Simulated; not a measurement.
# Sn2Au2, PBE: a self-consistent calculation at fixed positions

Program: an electronic-structure code (development build), plane waves with its own PAW datasets. The cell is a known structure type with other elements put in, at an estimated volume. It was generated, and needn't be a real material.

## Input

Lengths are in Å, energies in eV and positions fractional. Keys for the starting density, mixing and convergence are left out.

```yaml
crystal:
  lattice:
    - [0.0, 4.083052, 0.0]
    - [4.083052, 0.0, 0.0]
    - [2.041526, 2.041526, -5.070351]
  atoms:
    - { symbol: Sn, position: [0.0, 0.0, 0.0] }
    - { symbol: Sn, position: [0.75, 0.25, 0.5] }
    - { symbol: Au, position: [0.5, 0.5, 0.0] }
    - { symbol: Au, position: [0.25, 0.75, 0.5] }
kpoints:
  mp_grid: { grid: [5, 5, 4], shift: [0.5, 0.5, 0.5] }
magnetization:
  spin_polarized: false
scf:
  occupations: { method: fermi_dirac, width: 0.0277 }
  lower_state_search: "off"
hamiltonian:
  pseudopotentials: { kind: paw }
  xc: pbe
basis:
  ecutwfc: 420
```

## Result

- Free energy: -38346.9703 eV per cell, -9586.7426 eV per atom (its zero depends on the PAW datasets)
- Energy extrapolated to zero smearing: -38346.9660 eV per cell
- Valence electrons: 66
- k-points at the start of the run: 30
- Spin: not polarised

Electrons near each atom are the smooth valence density's integral over a sphere (radii in Å: Sn 1.40, Au 1.40). The spheres may overlap, only waves up to 11 Å⁻¹ are summed, and the values aren't ionic charges.

| Atom | Electrons |
|---|---|
| Sn 1 | 12.20 |
| Sn 2 | 12.20 |
| Au 3 | 17.84 |
| Au 4 | 17.84 |

Long-wave Fourier components of the smooth valence density, as its integral over the cell times exp(-iG·r), in electrons:

| h k l | d, Å | Re | Im |
|---|---|---|---|
| 0 1 0 | 3.788 | -4.25 | 4.25 |
| 0 1 1 | 3.788 | -4.25 | -4.25 |
| 1 0 0 | 3.788 | -4.25 | -4.25 |
| 1 0 1 | 3.788 | -4.25 | 4.25 |
| 0 1 2 | 2.604 | -3.04 | 3.04 |
| 0 1 -1 | 2.604 | -3.05 | -3.05 |
| 1 0 2 | 2.604 | -3.04 | -3.04 |
| 1 0 -1 | 2.604 | -3.05 | 3.05 |
| 0 0 2 | 2.535 | 33.6 | 0.00 |
| 1 1 0 | 2.509 | 33.1 | 0.00 |
| 1 1 2 | 2.509 | 33.2 | 0.00 |
| 1 -1 1 | 2.509 | 33.1 | 0.00 |
| 1 -1 -1 | 2.509 | 33.1 | 0.00 |
| 0 2 1 | 2.042 | 25.2 | 0.00 |

This state isn't known to be the ground state.
